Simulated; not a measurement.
# FeCoSe5, r2SCANh: a self-consistent calculation at fixed positions

Program: an electronic-structure code (development build), plane waves with its own PAW datasets. The cell is a known structure type with other elements put in, at an estimated volume. It was generated, and needn't be a real material.

## Input

Lengths are in Å, energies in eV and positions fractional. Keys for the starting density, mixing and convergence are left out.

```yaml
crystal:
  lattice:
    - [0.0, 0.0, 4.402831]
    - [4.597205, -3.838585, 2.201416]
    - [4.597205, 3.838585, -2.201416]
  atoms:
    - { symbol: Fe, position: [0.0, 0.0, 0.0] }
    - { symbol: Co, position: [0.0, 0.5, 0.5] }
    - { symbol: Se, position: [0.0, 0.742, 0.742] }
    - { symbol: Se, position: [0.0, 0.258, 0.258] }
    - { symbol: Se, position: [0.5, 0.5, 0.5] }
    - { symbol: Se, position: [0.709, 0.791, 0.209] }
    - { symbol: Se, position: [0.291, 0.209, 0.791] }
kpoints:
  mp_grid: { grid: [3, 2, 2], shift: [0, 0, 0] }
magnetization:
  spin_polarized: false
scf:
  occupations: { method: fermi_dirac, width: 0.0297 }
hamiltonian:
  pseudopotentials: { kind: paw }
  xc: r2scanh
basis:
  ecutwfc: 500
```

## Result

The hybrid ran on the mesh above. Its free energy and density were then corrected to a 5×3×3 mesh, by adding the change that an r2SCAN run showed between the two meshes.

- Free energy: -36999.2114 eV per cell, -5285.6016 eV per atom (its zero depends on the PAW datasets)
- Valence electrons: 113
- k-points at the start of the run: 6
- Spin: not polarised

Electrons near each atom are the smooth valence density's integral over a sphere (radii in Å: Fe 1.40, Co 1.39, Se 1.40). The spheres may overlap, only waves up to 11 Å⁻¹ are summed, and the values aren't ionic charges.

| Atom | Electrons |
|---|---|
| Fe 1 | 15.38 |
| Co 2 | 17.80 |
| Se 3 | 14.94 |
| Se 4 | 14.94 |
| Se 5 | 15.17 |
| Se 6 | 14.97 |
| Se 7 | 14.97 |

Long-wave Fourier components of the smooth valence density, as its integral over the cell times exp(-iG·r), in electrons:

| h k l | d, Å | Re | Im |
|---|---|---|---|
| 0 0 1 | 5.893 | -9.49 | 0.00 |
| 0 1 0 | 5.893 | -9.49 | 0.00 |
| 0 1 1 | 4.597 | 41.7 | 0.00 |
| 1 0 -1 | 3.971 | -15.0 | 0.00 |
| 1 1 0 | 3.971 | -15.0 | 0.00 |
| 0 1 -1 | 3.839 | 42.1 | 0.00 |
| 1 1 -1 | 3.819 | 32.6 | 0.00 |
| 1 0 0 | 3.819 | 32.6 | 0.00 |
| 0 0 2 | 2.946 | -5.41 | 0.00 |
| 0 2 0 | 2.946 | -5.41 | 0.00 |
| 1 0 -2 | 2.938 | -13.6 | 0.00 |
| 1 1 1 | 2.938 | -13.6 | 0.00 |
| 1 2 0 | 2.938 | -13.6 | 0.00 |
| 1 -1 -1 | 2.938 | -13.6 | 0.00 |

This state isn't known to be the ground state.
